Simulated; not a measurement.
# YSbPtRbBr, PBE: a self-consistent calculation at fixed positions

Program: an electronic-structure code (development build), plane waves with its own PAW datasets. The cell is a stack of two films. It was generated, and needn't be a real material.

## Input

Lengths are in Å, energies in eV and positions fractional. Keys for the starting density, mixing and convergence are left out.

```yaml
crystal:
  lattice:
    - [4.805043, 0.002288, -0.00502]
    - [-0.003235, -6.870294, 0.001265]
    - [-0.00569, -0.001014, 5.477342]
  atoms:
    - { symbol: "Y", position: [0.890623, 0.762933, 0.215096] }
    - { symbol: Sb, position: [0.811128, 0.250255, 0.223303] }
    - { symbol: Pt, position: [0.370316, 0.489598, 0.170974] }
    - { symbol: Rb, position: [0.112027, 0.426378, 0.641708] }
    - { symbol: Br, position: [0.042441, 0.933522, 0.672477] }
kpoints:
  mp_grid: { grid: [4, 3, 4], shift: [0.0, 0.0, 0.0] }
magnetization:
  spin_polarized: false
scf:
  occupations: { method: fermi_dirac, width: 0.0422 }
  lower_state_search: "off"
hamiltonian:
  pseudopotentials: { kind: paw }
  xc: pbe
basis:
  ecutwfc: 420
```

## Result

- Free energy: -28908.3544 eV per cell, -5781.6709 eV per atom (its zero depends on the PAW datasets)
- Energy extrapolated to zero smearing: -28908.3357 eV per cell
- Valence electrons: 60
- k-points at the start of the run: 26
- Spin: not polarised

Electrons near each atom are the smooth valence density's integral over a sphere (radii in Å: Y 1.40, Sb 1.40, Pt 1.40, Rb 1.40, Br 1.40). The spheres may overlap, only waves up to 11 Å⁻¹ are summed, and the values aren't ionic charges.

| Atom | Electrons |
|---|---|
| Y 1 | 8.70 |
| Sb 2 | 13.06 |
| Pt 3 | 16.88 |
| Rb 4 | 7.57 |
| Br 5 | 6.07 |

Long-wave Fourier components of the smooth valence density, as its integral over the cell times exp(-iG·r), in electrons:

| h k l | d, Å | Re | Im |
|---|---|---|---|
| 0 1 0 | 6.870 | -16.9 | -6.30 |
| 0 0 1 | 5.477 | 4.44 | -23.9 |
| 1 0 0 | 4.805 | 9.89 | -0.33 |
| 0 1 1 | 4.284 | -9.75 | 11.4 |
| 0 1 -1 | 4.282 | -0.69 | -11.4 |
| 1 -1 0 | 3.939 | 5.38 | 10.8 |
| 1 1 0 | 3.936 | 13.6 | 13.7 |
| 1 0 -1 | 3.616 | -15.2 | -4.80 |
| 1 0 1 | 3.608 | 1.93 | 5.99 |
| 0 2 0 | 3.435 | 1.85 | 8.98 |
| 1 -1 -1 | 3.201 | -1.70 | 3.69 |
| 1 1 -1 | 3.199 | -2.06 | 16.1 |
| 1 -1 1 | 3.195 | 8.35 | -0.04 |
| 1 1 1 | 3.194 | 12.9 | -8.79 |

This state isn't known to be the ground state.
